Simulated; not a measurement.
# Sb4Os2, a composed functional: a self-consistent calculation at fixed positions

Program: an electronic-structure code (development build), plane waves with its own PAW datasets. The cell is strained, with displaced atoms. It was generated, and needn't be a real material.

## Input

Lengths are in Å, energies in eV and positions fractional. Keys for the starting density, mixing and convergence are left out.

```yaml
crystal:
  lattice:
    - [5.956261, 0.005185, -0.013801]
    - [0.005835, 6.661586, -0.020515]
    - [-0.007461, -0.009855, 3.225478]
  atoms:
    - { symbol: Sb, position: [0.195335, 0.372859, 0.011163] }
    - { symbol: Sb, position: [0.816921, 0.646291, 0.020563] }
    - { symbol: Sb, position: [0.686279, 0.1441, 0.489093] }
    - { symbol: Sb, position: [0.330533, 0.863003, 0.542559] }
    - { symbol: Os, position: [0.000271, 0.998298, 0.006635] }
    - { symbol: Os, position: [0.49243, 0.501178, 0.465747] }
kpoints:
  mp_grid: { grid: [3, 3, 6], shift: [0.0, 0.0, 0.5] }
magnetization:
  spin_polarized: false
scf:
  occupations: { method: fermi_dirac }
  lower_state_search: "off"
hamiltonian:
  pseudopotentials: { kind: paw }
  xc: { exchange: b88, correlation: lda }
basis:
  ecutwfc: 420
```

## Result

- Free energy: -49274.4918 eV per cell, -8212.4153 eV per atom (its zero depends on the PAW datasets)
- Energy extrapolated to zero smearing: -49274.4832 eV per cell
- Valence electrons: 92
- k-points at the start of the run: 27
- Spin: not polarised

Electrons near each atom are the smooth valence density's integral over a sphere (radii in Å: Sb 1.40, Os 1.40). The spheres may overlap, only waves up to 11 Å⁻¹ are summed, and the values aren't ionic charges.

| Atom | Electrons |
|---|---|
| Sb 1 | 13.41 |
| Sb 2 | 13.33 |
| Sb 3 | 13.34 |
| Sb 4 | 13.34 |
| Os 5 | 15.00 |
| Os 6 | 15.16 |

Long-wave Fourier components of the smooth valence density, as its integral over the cell times exp(-iG·r), in electrons:

| h k l | d, Å | Re | Im |
|---|---|---|---|
| 0 1 0 | 6.662 | -0.46 | 0.91 |
| 1 0 0 | 5.956 | -1.62 | -0.47 |
| 1 1 0 | 4.444 | 12.5 | 2.04 |
| 1 -1 0 | 4.436 | 12.8 | 1.44 |
| 0 2 0 | 3.331 | 13.6 | 0.60 |
| 0 0 1 | 3.225 | 0.47 | -2.58 |
| 2 0 0 | 2.978 | -5.47 | 3.00 |
| 0 1 -1 | 2.910 | -2.78 | -2.66 |
| 1 2 0 | 2.909 | 31.3 | -4.09 |
| 1 -2 0 | 2.905 | -30.5 | -2.01 |
| 0 1 1 | 2.896 | -6.23 | 4.91 |
| 1 0 -1 | 2.842 | 28.1 | -0.53 |
| 1 0 1 | 2.831 | 33.6 | -0.50 |
| 2 1 0 | 2.720 | -17.1 | 1.54 |

This state isn't known to be the ground state.
